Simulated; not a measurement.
# Ge4Ce2, r2SCAN with spin-orbit coupling: a self-consistent calculation at fixed positions

Program: an electronic-structure code (development build), plane waves with its own PAW datasets. The cell is strained, with displaced atoms. It was generated, and needn't be a real material.

## Input

Lengths are in Å, energies in eV and positions fractional. Keys for the starting density, mixing and convergence are left out.

```yaml
crystal:
  lattice:
    - [-0.021811, 4.168093, 0.007541]
    - [4.304978, -0.021811, 0.09408]
    - [1.983121, 2.060439, -7.12562]
  atoms:
    - { symbol: Ge, position: [0.423785, 0.423751, 0.17048] }
    - { symbol: Ge, position: [0.144382, 0.666363, 0.676017] }
    - { symbol: Ge, position: [0.339023, 0.837754, 0.326165] }
    - { symbol: Ge, position: [0.623625, 0.556201, 0.830252] }
    - { symbol: Ce, position: [0.978404, 0.022692, 0.999279] }
    - { symbol: Ce, position: [0.733937, 0.259768, 0.499579] }
kpoints:
  mp_grid: { grid: [5, 4, 3], shift: [0.5, 0.5, 0.5] }
magnetization:
  noncollinear: true
  spin_orbit: true
scf:
  occupations: { method: fermi_dirac }
hamiltonian:
  pseudopotentials: { kind: paw_fr }
  xc: r2scan
basis:
  ecutwfc: 500
```

## Result

- Free energy: -30353.8815 eV per cell, -5058.9803 eV per atom (its zero depends on the PAW datasets)
- Energy extrapolated to zero smearing: -30353.7200 eV per cell
- Valence electrons: 80
- k-points at the start of the run: 30
- Spin: spinor wavefunctions, with every site's spin moment under 0.01 μB

Electrons near each atom are the smooth valence density's integral over a sphere (radii in Å: Ge 1.40, Ce 1.40). The spheres may overlap, only waves up to 11 Å⁻¹ are summed, and the values aren't ionic charges.

| Atom | Electrons |
|---|---|
| Ge 1 | 13.29 |
| Ge 2 | 13.40 |
| Ge 3 | 13.26 |
| Ge 4 | 13.43 |
| Ce 5 | 9.36 |
| Ce 6 | 9.33 |

Long-wave Fourier components of the smooth valence density, as the integral over the cell of the density times exp(-iG·r), in electrons:

| h k l | d, Å | Re | Im |
|---|---|---|---|
| 0 0 1 | 7.171 | 0.70 | 0.06 |
| 0 1 0 | 4.171 | -13.9 | 10.1 |
| 0 1 1 | 4.071 | -11.0 | -14.2 |
| 1 0 0 | 4.006 | -10.9 | -7.93 |
| 1 0 1 | 3.998 | -13.5 | 17.0 |
| 0 0 2 | 3.586 | -12.2 | 0.31 |
| 0 1 -1 | 3.270 | 3.72 | 5.64 |
| 1 0 -1 | 3.148 | 7.94 | -7.31 |
| 1 0 2 | 3.136 | 3.01 | 6.00 |
| 0 1 2 | 3.130 | 7.42 | -7.03 |
| 1 -1 0 | 3.009 | -0.90 | -4.78 |
| 1 1 1 | 2.978 | -0.03 | -2.52 |
| 1 -1 1 | 2.803 | 29.3 | -0.25 |
| 1 1 0 | 2.783 | 24.6 | -0.37 |

A later search on this cell and these settings reached a state 26 meV per atom lower, so the state above isn't the ground state. An open f shell has many self-consistent states, and a run often ends in a higher one.
